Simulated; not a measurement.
# Pb2Nd2, PBE +U: a self-consistent calculation at fixed positions

Program: an electronic-structure code (development build), plane waves with its own PAW datasets. The cell is a known structure type with other elements put in, at an estimated volume. It was generated, and needn't be a real material.

## Input

Lengths are in Å, energies in eV and positions fractional. Keys for the starting density, mixing and convergence are left out.

```yaml
crystal:
  lattice:
    - [4.62054935, 0.0, 0.0]
    - [0.0, 4.62054935, 0.0]
    - [0.0, 0.0, 5.84727814]
  atoms:
    - { symbol: Pb, position: [0.0, 0.5, 0.2355] }
    - { symbol: Pb, position: [0.5, 0.0, 0.7645] }
    - { symbol: Nd, position: [0.0, 0.0, 0.0], spin: 3.0 }
    - { symbol: Nd, position: [0.5, 0.5, 0.0], spin: 3.0 }
kpoints:
  mp_grid: { grid: [4, 4, 3], shift: [0.0, 0.0, 0.5] }
magnetization:
  spin_polarized: true
scf:
  occupations: { method: fermi_dirac }
hamiltonian:
  pseudopotentials: { kind: paw }
  xc: pbe
  hubbard:
    projectors: all-electron-ortho-atomic
    sites: [{ species: Nd, l: f, u: 5.15, j: 0.52 }]
basis:
  ecutwfc: 420
```

## Result

- Free energy: -38467.1810 eV per cell, -9616.7952 eV per atom (its zero depends on the PAW datasets)
- Energy extrapolated to zero smearing: -38467.1148 eV per cell
- Valence electrons: 56
- k-points at the start of the run: 26 (the crystal's symmetry wasn't imposed)
- Spin: collinear
- Total spin moment of the cell: about 6.6 μB

Electrons near each atom are the smooth valence density's integral over a sphere (radii in Å: Pb 1.40, Nd 1.40). The spheres may overlap, only waves up to 11 Å⁻¹ are summed, and the values aren't ionic charges. The spin moments are the program's own, from other spheres that don't overlap.

| Atom | Electrons | Spin moment, μB |
|---|---|---|
| Pb 1 | 12.53 | 0.01 |
| Pb 2 | 12.53 | 0.01 |
| Nd 3 | 12.07 | 3.03 |
| Nd 4 | 12.07 | 3.03 |

Long-wave Fourier components of the smooth valence density, as its integral over the cell times exp(-iG·r), in electrons:

| h k l | d, Å | Re | Im |
|---|---|---|---|
| 0 0 1 | 5.847 | 24.4 | 0.00 |
| 0 1 1 | 3.625 | 0.00 | 17.8 |
| 0 1 -1 | 3.625 | 0.00 | -17.8 |
| 1 0 1 | 3.625 | 0.00 | -17.8 |
| 1 0 -1 | 3.625 | 0.00 | 17.8 |
| 1 1 0 | 3.267 | -1.87 | 0.00 |
| 1 -1 0 | 3.267 | -1.87 | 0.00 |
| 0 0 2 | 2.924 | -1.36 | 0.00 |
| 1 1 1 | 2.852 | 10.8 | 0.00 |
| 1 1 -1 | 2.852 | 10.8 | 0.00 |
| 1 -1 1 | 2.852 | 10.8 | 0.00 |
| 1 -1 -1 | 2.852 | 10.8 | 0.00 |
| 0 1 2 | 2.471 | 0.00 | 2.36 |
| 0 1 -2 | 2.471 | 0.00 | -2.36 |

This state isn't known to be the ground state. An open f shell has many self-consistent states, and a run often ends in a higher one.
